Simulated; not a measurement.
# Ho2K2S4, PBE +U: a self-consistent calculation at fixed positions

Program: an electronic-structure code (development build), plane waves with its own PAW datasets. The cell is a known structure type with other elements put in, at an estimated volume. It was generated, and needn't be a real material.

## Input

Lengths are in Å, energies in eV and positions fractional. Keys for the starting density, mixing and convergence are left out.

```yaml
crystal:
  lattice:
    - [0.0, 7.20137639, 0.0]
    - [-2.07885919, 1.2002294, 7.23678953]
    - [2.07885919, 1.2002294, 7.23678953]
  atoms:
    - { symbol: Ho, position: [0.25, 0.25, 0.25], spin: 4.0 }
    - { symbol: Ho, position: [0.75, 0.75, 0.75], spin: -4.0 }
    - { symbol: K, position: [0.0, 0.0, 0.0] }
    - { symbol: K, position: [0.5, 0.5, 0.5] }
    - { symbol: S, position: [0.38191, 0.85427, 0.85427] }
    - { symbol: S, position: [0.88191, 0.35427, 0.35427] }
    - { symbol: S, position: [0.11809, 0.64573, 0.64573] }
    - { symbol: S, position: [0.61809, 0.14573, 0.14573] }
kpoints:
  mp_grid: { grid: [3, 5, 5], shift: [0.0, 0.0, 0.0] }
magnetization:
  spin_polarized: true
scf:
  occupations: { method: fermi_dirac }
hamiltonian:
  pseudopotentials: { kind: paw }
  xc: pbe
  hubbard:
    projectors: all-electron-ortho-atomic
    sites: [{ species: Ho, l: f, u_eff: 6.5 }, { species: S, l: p, u_eff: 0.0 }]
    v: [{ species: [Ho, S], l: [f, p], v: 0.83, r_cut: 3.403 }]
basis:
  ecutwfc: 420
```

## Result

- Free energy: -29336.0469 eV per cell, -3667.0059 eV per atom (its zero depends on the PAW datasets)
- Energy extrapolated to zero smearing: -29336.0469 eV per cell
- Valence electrons: 84
- k-points at the start of the run: 38 (the crystal's symmetry wasn't imposed)
- Spin: collinear
- Total spin moment of the cell: about 0.0 μB

Electrons near each atom are the smooth valence density's integral over a sphere (radii in Å: Ho 1.40, K 1.40, S 1.32). The spheres may overlap, only waves up to 11 Å⁻¹ are summed, and the values aren't ionic charges. The spin moments are the program's own, from other spheres that don't overlap.

| Atom | Electrons | Spin moment, μB |
|---|---|---|
| Ho 1 | 18.62 | 3.98 |
| Ho 2 | 18.62 | -3.98 |
| K 3 | 7.85 | 0.00 |
| K 4 | 7.85 | 0.00 |
| S 5 | 5.35 | 0.00 |
| S 6 | 5.35 | 0.00 |
| S 7 | 5.35 | 0.00 |
| S 8 | 5.35 | 0.00 |

Long-wave Fourier components of the smooth valence density, as its integral over the cell times exp(-iG·r), in electrons:

| h k l | d, Å | Re | Im |
|---|---|---|---|
| 0 1 1 | 7.237 | -27.6 | 0.00 |
| 0 2 2 | 3.618 | 29.4 | 0.00 |
| 1 0 1 | 3.552 | -16.7 | 0.00 |
| 1 1 0 | 3.552 | -16.7 | 0.00 |
| 2 0 0 | 3.552 | -16.7 | 0.00 |
| 1 0 -1 | 3.418 | 27.2 | 0.00 |
| 1 -1 0 | 3.418 | 27.2 | 0.00 |
| 2 1 1 | 3.418 | 27.2 | 0.00 |
| 1 1 2 | 3.001 | 47.0 | 0.00 |
| 1 2 1 | 3.001 | 47.0 | 0.00 |
| 2 -1 -1 | 3.001 | 47.0 | 0.00 |
| 1 -1 -2 | 2.772 | -12.0 | 0.00 |
| 1 -2 -1 | 2.772 | -12.0 | 0.00 |
| 2 2 2 | 2.772 | -12.0 | 0.00 |

This state isn't known to be the ground state. An open f shell has many self-consistent states, and a run often ends in a higher one.
